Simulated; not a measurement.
# Cu2FeSnS4, a composed functional: a self-consistent calculation at fixed positions

Program: an electronic-structure code (development build), plane waves with its own PAW datasets. The cell is strained, with displaced atoms. It was generated, and needn't be a real material.

## Input

Lengths are in Å, energies in eV and positions fractional. Keys for the starting density, mixing and convergence are left out.

```yaml
crystal:
  lattice:
    - [-0.007192, 5.51442, -0.162927]
    - [5.194786, -0.007192, 0.076806]
    - [2.51821, 2.913955, -5.141756]
  atoms:
    - { symbol: Cu, position: [0.747924, 0.244406, 0.496971] }
    - { symbol: Cu, position: [0.249103, 0.756963, 0.500218] }
    - { symbol: Fe, position: [0.003864, 0.003394, 0.003] }
    - { symbol: Sn, position: [0.494688, 0.498082, 0.008288] }
    - { symbol: S, position: [0.626524, 0.623271, 0.261179] }
    - { symbol: S, position: [0.377172, 0.885463, 0.742978] }
    - { symbol: S, position: [0.115672, 0.113572, 0.258088] }
    - { symbol: S, position: [0.878871, 0.367036, 0.740155] }
kpoints:
  mp_grid: { grid: [4, 4, 4], shift: [0.0, 0.0, 0.0] }
magnetization:
  spin_polarized: false
scf:
  occupations: { method: tetrahedron }
  lower_state_search: "off"
hamiltonian:
  pseudopotentials: { kind: paw }
  xc: { exchange: { rpw86: 0.83, slater: 0.17 }, correlation: pbe }
basis:
  ecutwfc: 420
```

## Result

- Free energy: -27403.1993 eV per cell, -3425.3999 eV per atom (its zero depends on the PAW datasets)
- Valence electrons: 92
- k-points at the start of the run: 36
- Spin: not polarised

Electrons near each atom are the smooth valence density's integral over a sphere (radii in Å: Cu 1.40, Fe 1.40, Sn 1.40, S 1.32). The spheres may overlap, only waves up to 11 Å⁻¹ are summed, and the values aren't ionic charges.

| Atom | Electrons |
|---|---|
| Cu 1 | 18.98 |
| Cu 2 | 18.86 |
| Fe 3 | 15.84 |
| Sn 4 | 12.64 |
| S 5 | 5.56 |
| S 6 | 5.58 |
| S 7 | 5.64 |
| S 8 | 5.54 |

Long-wave Fourier components of the smooth valence density, as the integral over the cell of the density times exp(-iG·r), in electrons:

| h k l | d, Å | Re | Im |
|---|---|---|---|
| 0 0 1 | 5.090 | -10.1 | -1.13 |
| 1 0 1 | 4.972 | 3.64 | -0.69 |
| 1 0 0 | 4.724 | 3.12 | -0.52 |
| 0 1 0 | 4.682 | 4.84 | -0.57 |
| 0 1 1 | 4.572 | 1.99 | 0.05 |
| 1 -1 0 | 3.780 | -9.46 | -0.34 |
| 1 1 1 | 3.776 | -9.47 | -1.17 |
| 1 -1 1 | 3.131 | 49.5 | -11.1 |
| 1 1 2 | 3.062 | 48.9 | 10.1 |
| 1 1 0 | 3.003 | 48.8 | -10.5 |
| 1 0 2 | 2.971 | 2.48 | -0.39 |
| 1 -1 -1 | 2.947 | 48.2 | 11.0 |
| 0 1 -1 | 2.880 | 2.27 | -0.59 |
| 1 0 -1 | 2.813 | 3.13 | -0.69 |

This state isn't known to be the ground state. Spin polarisation was switched off, and a magnetic state may lie much lower.
